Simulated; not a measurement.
# Ni2O4La2, PBE +U: a self-consistent calculation at fixed positions

Program: an electronic-structure code (development build), plane waves with its own PAW datasets. The cell is a known structure type with other elements put in, at an estimated volume. It was generated, and needn't be a real material.

## Input

Lengths are in Å, energies in eV and positions fractional. Keys for the starting density, mixing and convergence are left out.

```yaml
crystal:
  lattice:
    - [2.81661069, 4.52230619, 0.0]
    - [2.81661069, -4.52230619, 0.0]
    - [0.0, 0.0, -4.65011085]
  atoms:
    - { symbol: Ni, position: [0.0, 0.0, 0.0] }
    - { symbol: Ni, position: [0.0, 0.0, 0.5] }
    - { symbol: O, position: [0.333, 0.167, 0.75] }
    - { symbol: O, position: [0.667, 0.833, 0.25] }
    - { symbol: O, position: [0.167, 0.333, 0.25] }
    - { symbol: O, position: [0.833, 0.667, 0.75] }
    - { symbol: La, position: [0.344, 0.656, 0.75] }
    - { symbol: La, position: [0.656, 0.344, 0.25] }
kpoints:
  mp_grid: { grid: [4, 4, 4], shift: [0.0, 0.0, 0.0] }
magnetization:
  spin_polarized: true
scf:
  occupations: { method: fermi_dirac, width: 0.0222 }
hamiltonian:
  pseudopotentials: { kind: paw }
  xc: pbe
  hubbard:
    projectors: all-electron-ortho-atomic
    sites:
      - { species: Ni, l: d, u_eff: 1.62 }
      - { species: O, l: p, u_eff: 0.0 }
    v: [{ species: [Ni, O], l: [d, p], v: 0.93, r_cut: 2.369 }]
basis:
  ecutwfc: 420
```

## Result

- Free energy: -26454.4244 eV per cell, -3306.8030 eV per atom (its zero depends on the PAW datasets)
- Energy extrapolated to zero smearing: -26454.4234 eV per cell
- Valence electrons: 82
- k-points at the start of the run: 21
- Spin: collinear
- Total spin moment of the cell: about 2.3 μB

Electrons near each atom are the smooth valence density's integral over a sphere (radii in Å: Ni 1.38, O 0.95, La 1.40). The spheres may overlap, only waves up to 11 Å⁻¹ are summed, and the values aren't ionic charges. The spin moments are the program's own, from other spheres that don't overlap.

| Atom | Electrons | Spin moment, μB |
|---|---|---|
| Ni 1 | 18.24 | 0.96 |
| Ni 2 | 18.24 | 0.96 |
| O 3 | 5.65 | 0.08 |
| O 4 | 5.65 | 0.08 |
| O 5 | 5.65 | 0.08 |
| O 6 | 5.65 | 0.08 |
| La 7 | 8.11 | 0.02 |
| La 8 | 8.11 | 0.02 |

Long-wave Fourier components of the smooth valence density, as its integral over the cell times exp(-iG·r), in electrons:

| h k l | d, Å | Re | Im |
|---|---|---|---|
| 0 1 0 | 4.782 | 24.0 | 0.00 |
| 1 0 0 | 4.782 | 24.0 | 0.00 |
| 1 -1 0 | 4.522 | 37.1 | 0.00 |
| 0 1 1 | 3.334 | -7.73 | 0.00 |
| 0 1 -1 | 3.334 | 7.73 | 0.00 |
| 1 0 1 | 3.334 | 7.73 | 0.00 |
| 1 0 -1 | 3.334 | -7.73 | 0.00 |
| 1 -1 1 | 3.242 | 7.85 | 0.00 |
| 1 -1 -1 | 3.242 | -7.85 | 0.00 |
| 1 1 0 | 2.817 | 16.4 | 0.00 |
| 1 -2 0 | 2.658 | 31.6 | 0.00 |
| 2 -1 0 | 2.658 | 31.6 | 0.00 |
| 0 2 0 | 2.391 | 14.6 | 0.00 |
| 2 0 0 | 2.391 | 14.6 | 0.00 |

This state isn't known to be the ground state.
